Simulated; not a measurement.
# Yb4Rh4Cu4, r2SCAN: a self-consistent calculation at fixed positions

Program: an electronic-structure code (development build), plane waves with its own PAW datasets. The cell is a known structure type with other elements put in, then strained and with its atoms displaced. It was generated, and needn't be a real material.

## Input

Lengths are in Å, energies in eV and positions fractional. Keys for the starting density, mixing and convergence are left out.

```yaml
crystal:
  lattice:
    - [6.385898, -0.202985, -0.309835]
    - [-0.121311, 3.996215, -1.1e-05]
    - [-0.379636, -2.2e-05, 7.970366]
  atoms:
    - { symbol: Yb, position: [0.067182, 0.235276, 0.824177] }
    - { symbol: Yb, position: [0.458715, 0.722961, 0.34346] }
    - { symbol: Yb, position: [0.524698, 0.274625, 0.673522] }
    - { symbol: Yb, position: [0.985962, 0.75248, 0.184752] }
    - { symbol: Rh, position: [0.761651, 0.306519, 0.363144] }
    - { symbol: Rh, position: [0.730034, 0.817797, 0.850229] }
    - { symbol: Rh, position: [0.286594, 0.255325, 0.121177] }
    - { symbol: Rh, position: [0.256516, 0.771245, 0.646361] }
    - { symbol: Cu, position: [0.130639, 0.268398, 0.445524] }
    - { symbol: Cu, position: [0.351838, 0.750197, 0.942503] }
    - { symbol: Cu, position: [0.66166, 0.301103, 0.038506] }
    - { symbol: Cu, position: [0.824364, 0.715313, 0.577466] }
kpoints:
  mp_grid: { grid: [3, 5, 3], shift: [0.0, 0.0, 0.5] }
magnetization:
  spin_polarized: false
scf:
  occupations: { method: fermi_dirac }
  lower_state_search: standard
hamiltonian:
  pseudopotentials: { kind: paw }
  xc: r2scan
basis:
  ecutwfc: 500
```

## Result

- Free energy: -107412.0177 eV per cell, -8951.0015 eV per atom (its zero depends on the PAW datasets)
- Energy extrapolated to zero smearing: -107411.6742 eV per cell
- Valence electrons: 240
- k-points at the start of the run: 23
- Spin: not polarised

Electrons near each atom are the smooth valence density's integral over a sphere (radii in Å: Yb 1.40, Rh 1.40, Cu 1.40). The spheres may overlap, only waves up to 11 Å⁻¹ are summed, and the values aren't ionic charges.

| Atom | Electrons |
|---|---|
| Yb 1 | 22.27 |
| Yb 2 | 22.25 |
| Yb 3 | 22.40 |
| Yb 4 | 22.15 |
| Rh 5 | 16.48 |
| Rh 6 | 16.53 |
| Rh 7 | 16.50 |
| Rh 8 | 16.57 |
| Cu 9 | 18.68 |
| Cu 10 | 18.83 |
| Cu 11 | 18.61 |
| Cu 12 | 18.82 |

Long-wave Fourier components of the smooth valence density, as its integral over the cell times exp(-iG·r), in electrons:

| h k l | d, Å | Re | Im |
|---|---|---|---|
| 0 0 1 | 7.943 | -1.46 | 7.65 |
| 1 0 0 | 6.355 | -5.77 | -5.21 |
| 1 0 -1 | 5.212 | -2.99 | 1.29 |
| 1 0 1 | 4.745 | -3.13 | -9.99 |
| 0 1 0 | 3.990 | -12.4 | 0.09 |
| 0 0 2 | 3.971 | -2.94 | 3.02 |
| 0 1 -1 | 3.572 | 2.41 | -13.8 |
| 0 1 1 | 3.559 | 14.1 | 7.15 |
| 1 0 -2 | 3.523 | -6.56 | 2.08 |
| 1 -1 0 | 3.478 | 7.21 | -3.47 |
| 1 1 0 | 3.288 | 5.30 | -9.62 |
| 1 -1 -1 | 3.244 | -1.75 | -8.96 |
| 1 0 2 | 3.231 | -5.72 | 1.81 |
| 2 0 0 | 3.177 | -5.57 | -3.69 |

This state isn't known to be the ground state.
